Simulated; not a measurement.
# CoMg3Si2O8, r2SCAN: a self-consistent calculation at fixed positions

Program: an electronic-structure code (development build), plane waves with its own PAW datasets. The cell is a crystal's, with a point defect. It was generated, and needn't be a real material.

## Input

Lengths are in Å, energies in eV and positions fractional. Keys for the starting density, mixing and convergence are left out.

```yaml
crystal:
  lattice:
    - [0.083711, 4.12756, 3.992172]
    - [4.116025, 0.077915, 3.997969]
    - [4.065841, 4.083172, 0.128099]
  atoms:
    - { symbol: Co, position: [0.004712, 0.070581, 0.91693] }
    - { symbol: Mg, position: [0.50444, 0.001002, 0.971365] }
    - { symbol: Mg, position: [0.005897, 0.955462, 0.547514] }
    - { symbol: Mg, position: [0.009408, 0.518171, 0.995306] }
    - { symbol: Si, position: [0.610862, 0.62845, 0.668229] }
    - { symbol: Si, position: [0.364663, 0.360185, 0.393795] }
    - { symbol: O, position: [0.780019, 0.70605, 0.214203] }
    - { symbol: O, position: [0.229068, 0.703519, 0.297832] }
    - { symbol: O, position: [0.802832, 0.741711, 0.710129] }
    - { symbol: O, position: [0.762366, 0.249019, 0.241315] }
    - { symbol: O, position: [0.691736, 0.284462, 0.790853] }
    - { symbol: O, position: [0.222558, 0.281489, 0.787036] }
    - { symbol: O, position: [0.27017, 0.691315, 0.794906] }
    - { symbol: O, position: [0.254916, 0.209978, 0.256101] }
kpoints:
  mp_grid: { grid: [4, 4, 4], shift: [0.5, 0.5, 0.5] }
magnetization:
  spin_polarized: false
scf:
  occupations: { method: fermi_dirac, width: 0.1011 }
  lower_state_search: "off"
hamiltonian:
  pseudopotentials: { kind: paw }
  xc: r2scan
basis:
  ecutwfc: 500
```

## Result

- Free energy: -16744.5944 eV per cell, -1196.0425 eV per atom (its zero depends on the PAW datasets)
- Energy extrapolated to zero smearing: -16744.5174 eV per cell
- Valence electrons: 103
- k-points at the start of the run: 32
- Spin: not polarised

Electrons near each atom are the smooth valence density's integral over a sphere (radii in Å: Co 1.39, Mg 1.40, Si 1.40, O 0.95). The spheres may overlap, only waves up to 11 Å⁻¹ are summed, and the values aren't ionic charges.

| Atom | Electrons |
|---|---|
| Co 1 | 17.31 |
| Mg 2 | 10.07 |
| Mg 3 | 10.63 |
| Mg 4 | 11.97 |
| Si 5 | 6.15 |
| Si 6 | 5.25 |
| O 7 | 5.78 |
| O 8 | 5.90 |
| O 9 | 5.99 |
| O 10 | 5.76 |
| O 11 | 5.98 |
| O 12 | 5.97 |
| O 13 | 6.00 |
| O 14 | 5.80 |

Long-wave Fourier components of the smooth valence density, as its integral over the cell times exp(-iG·r), in electrons:

| h k l | d, Å | Re | Im |
|---|---|---|---|
| 1 1 1 | 4.748 | -9.75 | 0.86 |
| 0 1 0 | 4.626 | 12.3 | -3.55 |
| 1 0 0 | 4.617 | 22.1 | -1.81 |
| 0 0 1 | 4.547 | 21.0 | 11.3 |
| 1 0 1 | 4.065 | 4.47 | 6.74 |
| 0 1 1 | 4.047 | 4.30 | -2.12 |
| 1 1 0 | 3.928 | 3.94 | 0.91 |
| 1 1 2 | 2.879 | 1.22 | 8.66 |
| 2 1 1 | 2.869 | 4.05 | -1.37 |
| 1 2 1 | 2.867 | 3.53 | -8.51 |
| 1 -1 0 | 2.857 | 5.41 | 0.07 |
| 0 1 -1 | 2.783 | 1.75 | -13.8 |
| 1 0 -1 | 2.773 | 3.80 | -4.99 |
| 2 1 2 | 2.477 | 16.0 | 5.92 |

This state isn't known to be the ground state.
